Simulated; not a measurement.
# CrC, a composed functional: a self-consistent calculation at fixed positions

Program: an electronic-structure code (development build), plane waves with its own PAW datasets. The cell is a known structure type with other elements put in, at an estimated volume. It was generated, and needn't be a real material.

## Input

Lengths are in Å, energies in eV and positions fractional. Keys for the starting density, mixing and convergence are left out.

```yaml
crystal:
  lattice:
    - [2.73533748, 0.0, 0.0]
    - [-1.36766874, 2.36887176, 0.0]
    - [0.0, 0.0, 2.68140548]
  atoms:
    - { symbol: Cr, position: [0.0, 0.0, 0.0], spin: 3.0 }
    - { symbol: C, position: [0.6667, 0.3333, 0.5] }
kpoints:
  mp_grid: { grid: [7, 7, 7], shift: [0, 0, 0] }
magnetization:
  spin_polarized: true
scf:
  occupations: { method: fermi_dirac }
hamiltonian:
  pseudopotentials: { kind: paw }
  xc:
    exchange: hjs_pbesol
    correlation: pbesol
    exx: { coeff: 0.251, omega: 0.183 }
basis:
  ecutwfc: 420
```

## Result

- Free energy: -3603.4215 eV per cell, -1801.7108 eV per atom (its zero depends on the PAW datasets)
- Energy extrapolated to zero smearing: -3603.4152 eV per cell
- Valence electrons: 18
- k-points at the start of the run: 64
- Spin: collinear, with every site's spin moment under 0.01 μB

Electrons near each atom are the smooth valence density's integral over a sphere (radii in Å: Cr 1.40, C 1.06). The spheres may overlap, only waves up to 11 Å⁻¹ are summed, and the values aren't ionic charges.

| Atom | Electrons |
|---|---|
| Cr 1 | 14.42 |
| C 2 | 3.92 |

Long-wave Fourier components of the smooth valence density, as its integral over the cell times exp(-iG·r), in electrons:

| h k l | d, Å | Re | Im |
|---|---|---|---|
| 0 0 1 | 2.681 | 6.56 | 0.00 |
| 0 1 0 | 2.369 | 6.88 | -1.43 |
| 1 0 0 | 2.369 | 6.88 | 1.43 |
| 1 -1 0 | 2.369 | 6.88 | -1.43 |
| 0 1 1 | 1.775 | 6.02 | 0.71 |
| 0 1 -1 | 1.775 | 6.02 | 0.71 |
| 1 0 1 | 1.775 | 6.02 | -0.71 |
| 1 0 -1 | 1.775 | 6.02 | -0.71 |
| 1 -1 1 | 1.775 | 6.02 | 0.71 |
| 1 -1 -1 | 1.775 | 6.02 | 0.71 |
| 1 1 0 | 1.368 | 4.00 | 0.00 |
| 1 -2 0 | 1.368 | 4.00 | 0.00 |
| 2 -1 0 | 1.368 | 4.00 | 0.00 |
| 0 0 2 | 1.341 | 3.79 | 0.00 |

This state isn't known to be the ground state.
